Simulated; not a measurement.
# K15F16, PBE: a self-consistent calculation at fixed positions

Program: an electronic-structure code (development build), plane waves with its own PAW datasets. The cell is a crystal's, with a point defect. It was generated, and needn't be a real material.

## Input

Lengths are in Å, energies in eV and positions fractional. Keys for the starting density, mixing and convergence are left out.

```yaml
crystal:
  lattice:
    - [-5.39723011, 5.39723011, 5.39723011]
    - [5.39723011, -5.39723011, 5.39723011]
    - [5.39723011, 5.39723011, -5.39723011]
  atoms:
    - { symbol: K, position: [0.0, 0.25, 0.75] }
    - { symbol: K, position: [0.0, 0.5, 0.5] }
    - { symbol: K, position: [0.0, 0.75, 0.25] }
    - { symbol: K, position: [0.25, 0.0, 0.75] }
    - { symbol: K, position: [0.25, 0.25, 0.5] }
    - { symbol: K, position: [0.25, 0.5, 0.25] }
    - { symbol: K, position: [0.25, 0.75, 0.0] }
    - { symbol: K, position: [0.5, 0.0, 0.5] }
    - { symbol: K, position: [0.5, 0.25, 0.25] }
    - { symbol: K, position: [0.5, 0.5, 0.0] }
    - { symbol: K, position: [0.5, 0.75, 0.75] }
    - { symbol: K, position: [0.75, 0.0, 0.25] }
    - { symbol: K, position: [0.75, 0.25, 0.0] }
    - { symbol: K, position: [0.75, 0.5, 0.75] }
    - { symbol: K, position: [0.75, 0.75, 0.5] }
    - { symbol: F, position: [0.5, 0.5, 0.5] }
    - { symbol: F, position: [0.5, 0.75, 0.25] }
    - { symbol: F, position: [0.5, 0.0, 0.0] }
    - { symbol: F, position: [0.5, 0.25, 0.75] }
    - { symbol: F, position: [0.75, 0.5, 0.25] }
    - { symbol: F, position: [0.75, 0.75, 0.0], spin: 0.1667 }
    - { symbol: F, position: [0.75, 0.0, 0.75], spin: 0.1667 }
    - { symbol: F, position: [0.75, 0.25, 0.5] }
    - { symbol: F, position: [0.0, 0.5, 0.0] }
    - { symbol: F, position: [0.0, 0.75, 0.75], spin: 0.1667 }
    - { symbol: F, position: [0.0, 0.0, 0.5] }
    - { symbol: F, position: [0.0, 0.25, 0.25], spin: 0.1667 }
    - { symbol: F, position: [0.25, 0.5, 0.75] }
    - { symbol: F, position: [0.25, 0.75, 0.5] }
    - { symbol: F, position: [0.25, 0.0, 0.25], spin: 0.1667 }
    - { symbol: F, position: [0.25, 0.25, 0.0], spin: 0.1667 }
kpoints:
  mp_grid: { grid: [3, 3, 3], shift: [0.5, 0.5, 0.5] }
magnetization:
  spin_polarized: true
scf:
  occupations: { method: fermi_dirac }
hamiltonian:
  pseudopotentials: { kind: paw }
  xc: pbe
basis:
  ecutwfc: 420
```

## Result

- Free energy: -36037.3084 eV per cell, -1162.4938 eV per atom (its zero depends on the PAW datasets)
- Energy extrapolated to zero smearing: -36037.0819 eV per cell
- Valence electrons: 247
- k-points at the start of the run: 4
- Spin: collinear

Electrons near each atom are the smooth valence density's integral over a sphere (radii in Å: K 1.40, F 0.96). The spheres may overlap, only waves up to 11 Å⁻¹ are summed, and the values aren't ionic charges. The spin moments are the program's own, from other spheres that don't overlap.

| Atom | Electrons | Spin moment, μB |
|---|---|---|
| K 1 | 7.86 | 0.00 |
| K 2 | 7.86 | 0.00 |
| K 3 | 7.86 | 0.00 |
| K 4 | 7.86 | 0.00 |
| K 5 | 7.86 | 0.00 |
| K 6 | 7.86 | 0.00 |
| K 7 | 7.86 | 0.00 |
| K 8 | 7.86 | 0.00 |
| K 9 | 7.86 | 0.00 |
| K 10 | 7.86 | 0.00 |
| K 11 | 7.86 | 0.00 |
| K 12 | 7.86 | 0.00 |
| K 13 | 7.86 | 0.00 |
| K 14 | 7.86 | 0.00 |
| K 15 | 7.86 | 0.00 |
| F 16 | 6.68 | 0.00 |
| F 17 | 6.68 | 0.00 |
| F 18 | 6.68 | 0.00 |
| F 19 | 6.68 | 0.00 |
| F 20 | 6.68 | 0.00 |
| F 21 | 6.63 | 0.05 |
| F 22 | 6.63 | 0.05 |
| F 23 | 6.68 | 0.00 |
| F 24 | 6.68 | 0.00 |
| F 25 | 6.63 | 0.05 |
| F 26 | 6.68 | 0.00 |
| F 27 | 6.63 | 0.05 |
| F 28 | 6.68 | 0.00 |
| F 29 | 6.68 | 0.00 |
| F 30 | 6.63 | 0.05 |
| F 31 | 6.63 | 0.05 |

Long-wave Fourier components of the smooth valence density, as its integral over the cell times exp(-iG·r), in electrons:

| h k l | d, Å | Re | Im |
|---|---|---|---|
| 0 0 1 | 7.633 | -7.85 | 0.00 |
| 0 1 0 | 7.633 | -7.85 | 0.00 |
| 0 1 -1 | 7.633 | -7.85 | 0.00 |
| 1 0 0 | 7.633 | -7.85 | 0.00 |
| 1 0 -1 | 7.633 | -7.85 | 0.00 |
| 1 -1 0 | 7.633 | -7.85 | 0.00 |
| 1 1 -1 | 5.397 | -7.15 | 0.00 |
| 1 -1 1 | 5.397 | -7.15 | 0.00 |
| 1 -1 -1 | 5.397 | -7.15 | 0.00 |
| 0 1 1 | 4.407 | -6.46 | 0.00 |
| 0 1 -2 | 4.407 | -6.46 | 0.00 |
| 0 2 -1 | 4.407 | -6.46 | 0.00 |
| 1 0 1 | 4.407 | -6.46 | 0.00 |
| 1 0 -2 | 4.407 | -6.46 | 0.00 |

This state isn't known to be the ground state.
